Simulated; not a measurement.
# Ni4Se8, r2SCAN: a self-consistent calculation at fixed positions

Program: an electronic-structure code (development build), plane waves with its own PAW datasets. The cell is a slab in vacuum. It was generated, and needn't be a real material.

## Input

Lengths are in Å, energies in eV and positions fractional. Keys for the starting density, mixing and convergence are left out.

```yaml
crystal:
  lattice:
    - [8.765829, 0.0, 0.0]
    - [-0.034519, -6.189216, 0.0]
    - [0.0, 0.0, 20.50084241]
  atoms:
    - { symbol: Ni, position: [0.553863, 0.984094, 0.57967943] }
    - { symbol: Ni, position: [0.049794, 0.995874, 0.58151327] }
    - { symbol: Ni, position: [0.805429, 0.485558, 0.47808926] }
    - { symbol: Ni, position: [0.295118, 0.500135, 0.47485171] }
    - { symbol: Se, position: [0.048129, 0.39632, 0.53428984] }
    - { symbol: Se, position: [0.444008, 0.610796, 0.58538289] }
    - { symbol: Se, position: [0.414028, 0.104759, 0.47378811] }
    - { symbol: Se, position: [0.811407, 0.887467, 0.51925848] }
    - { symbol: Se, position: [0.554455, 0.591724, 0.41461711] }
    - { symbol: Se, position: [0.662908, 0.38582, 0.58170246] }
    - { symbol: Se, position: [0.197126, 0.908521, 0.47144125] }
    - { symbol: Se, position: [0.801976, 0.123323, 0.42723147] }
kpoints:
  mp_grid: { grid: [2, 3, 1], shift: [0.0, 0.5, 0.0] }
magnetization:
  spin_polarized: false
scf:
  occupations: { method: fermi_dirac }
  lower_state_search: "off"
hamiltonian:
  pseudopotentials: { kind: paw }
  xc: r2scan
efield:
  axis: 3
  dipole_correction: true
basis:
  ecutwfc: 500
```

## Result

- Free energy: -67201.0989 eV per cell, -5600.0916 eV per atom (its zero depends on the PAW datasets)
- Energy extrapolated to zero smearing: -67200.8754 eV per cell
- Valence electrons: 200
- k-points at the start of the run: 4
- Spin: not polarised

Electrons near each atom are the smooth valence density's integral over a sphere (radii in Å: Ni 1.38, Se 1.40). The spheres may overlap, only waves up to 11 Å⁻¹ are summed, and the values aren't ionic charges.

| Atom | Electrons |
|---|---|
| Ni 1 | 17.18 |
| Ni 2 | 17.05 |
| Ni 3 | 17.35 |
| Ni 4 | 17.16 |
| Se 5 | 14.88 |
| Se 6 | 14.91 |
| Se 7 | 14.95 |
| Se 8 | 14.95 |
| Se 9 | 14.75 |
| Se 10 | 14.92 |
| Se 11 | 14.99 |
| Se 12 | 14.85 |

Long-wave Fourier components of the smooth valence density, as its integral over the cell times exp(-iG·r), in electrons:

| h k l | d, Å | Re | Im |
|---|---|---|---|
| 0 0 1 | 20.501 | -184 | 12.7 |
| 0 0 2 | 10.250 | 142 | -20.1 |
| 1 0 0 | 8.766 | -18.3 | 14.7 |
| 1 0 1 | 8.060 | 14.1 | -12.5 |
| 1 0 -1 | 8.060 | 13.9 | -11.1 |
| 0 0 3 | 6.834 | -85.4 | 19.1 |
| 1 0 2 | 6.662 | -2.01 | 4.50 |
| 1 0 -2 | 6.662 | -3.38 | 3.79 |
| 0 1 0 | 6.189 | -1.05 | -2.27 |
| 0 1 1 | 5.925 | 0.35 | 8.79 |
| 0 1 -1 | 5.925 | 2.29 | -3.77 |
| 1 0 3 | 5.389 | -14.3 | 7.41 |
| 1 0 -3 | 5.389 | -8.20 | 3.88 |
| 0 1 2 | 5.298 | -0.46 | -13.9 |

This state isn't known to be the ground state.
